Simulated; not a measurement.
# O4Zr2, r2SCAN: a self-consistent calculation at fixed positions

Program: an electronic-structure code (development build), plane waves with its own PAW datasets. The cell is strained, with displaced atoms. It was generated, and needn't be a real material.

## Input

Lengths are in Å, energies in eV and positions fractional. Keys for the starting density, mixing and convergence are left out.

```yaml
crystal:
  lattice:
    - [3.61679609, -0.08610212, -0.11025198]
    - [-0.08610212, 3.67885259, -0.0223515]
    - [-0.15906593, -0.0322476, 5.36836157]
  atoms:
    - { symbol: O, position: [0.9973844, 0.49759953, 0.05624898] }
    - { symbol: O, position: [0.01068495, 0.49981262, 0.55584844] }
    - { symbol: O, position: [0.51791404, 0.99138852, 0.44740185] }
    - { symbol: O, position: [0.49265271, 0.97962622, 0.95864039] }
    - { symbol: Zr, position: [7.913e-05, 0.00407867, 0.00595625] }
    - { symbol: Zr, position: [0.50725146, 0.50367823, 0.50459244] }
kpoints:
  mp_grid: { grid: [5, 5, 4], shift: [0.0, 0.0, 0.0] }
magnetization:
  spin_polarized: false
scf:
  occupations: { method: fermi_dirac }
  lower_state_search: "off"
hamiltonian:
  pseudopotentials: { kind: paw }
  xc: r2scan
basis:
  ecutwfc: 500
```

## Result

- Free energy: -10668.3830 eV per cell, -1778.0638 eV per atom (its zero depends on the PAW datasets)
- Energy extrapolated to zero smearing: -10668.3830 eV per cell
- Valence electrons: 48
- k-points at the start of the run: 51
- Spin: not polarised

Electrons near each atom are the smooth valence density's integral over a sphere (radii in Å: O 0.95, Zr 1.40). The spheres may overlap, only waves up to 11 Å⁻¹ are summed, and the values aren't ionic charges.

| Atom | Electrons |
|---|---|
| O 1 | 5.97 |
| O 2 | 6.01 |
| O 3 | 5.96 |
| O 4 | 6.01 |
| Zr 5 | 11.58 |
| Zr 6 | 11.55 |

Long-wave Fourier components of the smooth valence density, as its integral over the cell times exp(-iG·r), in electrons:

| h k l | d, Å | Re | Im |
|---|---|---|---|
| 0 0 1 | 5.361 | 0.12 | -0.48 |
| 0 1 0 | 3.675 | -0.05 | 0.83 |
| 1 0 0 | 3.609 | 0.03 | 0.37 |
| 1 0 -1 | 3.081 | 11.6 | -0.50 |
| 0 1 -1 | 3.052 | 12.2 | 0.67 |
| 0 1 1 | 3.011 | 11.8 | -0.72 |
| 1 0 1 | 2.913 | 11.6 | -0.69 |
| 0 0 2 | 2.680 | 24.3 | -1.50 |
| 1 -1 0 | 2.639 | -6.76 | 1.34 |
| 1 1 0 | 2.516 | -6.67 | -0.78 |
| 1 -1 -1 | 2.400 | -0.17 | -0.54 |
| 1 -1 1 | 2.336 | -0.07 | -0.13 |
| 1 1 -1 | 2.324 | -0.13 | -1.21 |
| 1 1 1 | 2.233 | 0.08 | -0.74 |

This state isn't known to be the ground state.
